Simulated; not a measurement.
# Pt4Hg2Se6, PBE: a self-consistent calculation at fixed positions

Program: an electronic-structure code (development build), plane waves with its own PAW datasets. The cell is strained, with displaced atoms. It was generated, and needn't be a real material.

## Input

Lengths are in Å, energies in eV and positions fractional. Keys for the starting density, mixing and convergence are left out.

```yaml
crystal:
  lattice:
    - [7.524797, -0.060972, -0.114185]
    - [-0.060972, 7.091057, 0.072717]
    - [-0.082294, 0.052407, 5.498869]
  atoms:
    - { symbol: Pt, position: [0.008968, 0.989524, 0.009692] }
    - { symbol: Pt, position: [0.490146, 0.013924, 0.00269] }
    - { symbol: Pt, position: [0.968412, 0.508781, 0.006742] }
    - { symbol: Pt, position: [0.488163, 0.504803, 0.988548] }
    - { symbol: Hg, position: [0.332481, 0.655382, 0.365552] }
    - { symbol: Hg, position: [0.666261, 0.333431, 0.662475] }
    - { symbol: Se, position: [0.814937, 0.18267, 0.253452] }
    - { symbol: Se, position: [0.811908, 0.645794, 0.228501] }
    - { symbol: Se, position: [0.364996, 0.188808, 0.251768] }
    - { symbol: Se, position: [0.178661, 0.833919, 0.768505] }
    - { symbol: Se, position: [0.636862, 0.827799, 0.762479] }
    - { symbol: Se, position: [0.190684, 0.375591, 0.747827] }
kpoints:
  mp_grid: { grid: [3, 3, 4], shift: [0.0, 0.5, 0.0] }
magnetization:
  spin_polarized: false
scf:
  occupations: { method: fermi_dirac }
  lower_state_search: "off"
hamiltonian:
  pseudopotentials: { kind: paw }
  xc: pbe
basis:
  ecutwfc: 420
```

## Result

- Free energy: -110527.8280 eV per cell, -9210.6523 eV per atom (its zero depends on the PAW datasets)
- Energy extrapolated to zero smearing: -110527.6858 eV per cell
- Valence electrons: 208
- k-points at the start of the run: 19
- Spin: not polarised

Electrons near each atom are the smooth valence density's integral over a sphere (radii in Å: Pt 1.40, Hg 1.40, Se 1.40). The spheres may overlap, only waves up to 11 Å⁻¹ are summed, and the values aren't ionic charges.

| Atom | Electrons |
|---|---|
| Pt 1 | 16.96 |
| Pt 2 | 17.31 |
| Pt 3 | 17.34 |
| Pt 4 | 16.78 |
| Hg 5 | 18.49 |
| Hg 6 | 18.51 |
| Se 7 | 14.86 |
| Se 8 | 15.59 |
| Se 9 | 15.25 |
| Se 10 | 15.10 |
| Se 11 | 15.08 |
| Se 12 | 14.88 |

Long-wave Fourier components of the smooth valence density, as the integral over the cell of the density times exp(-iG·r), in electrons:

| h k l | d, Å | Re | Im |
|---|---|---|---|
| 1 0 0 | 7.521 | -14.7 | 0.24 |
| 0 1 0 | 7.089 | -12.8 | 0.28 |
| 0 0 1 | 5.496 | 44.8 | 1.08 |
| 1 -1 0 | 5.201 | -8.68 | -5.67 |
| 1 1 0 | 5.118 | 8.84 | 2.96 |
| 1 0 -1 | 4.502 | 3.36 | 5.85 |
| 0 1 1 | 4.385 | 4.27 | 2.86 |
| 1 0 1 | 4.376 | 16.0 | 0.42 |
| 0 1 -1 | 4.303 | 15.7 | 4.08 |
| 1 -1 -1 | 3.845 | 13.5 | -8.33 |
| 2 0 0 | 3.761 | -1.56 | 6.56 |
| 1 1 -1 | 3.757 | -18.7 | -4.90 |
| 1 1 1 | 3.734 | -17.7 | 0.02 |
| 1 -1 1 | 3.714 | 3.98 | -10.6 |

This state isn't known to be the ground state.
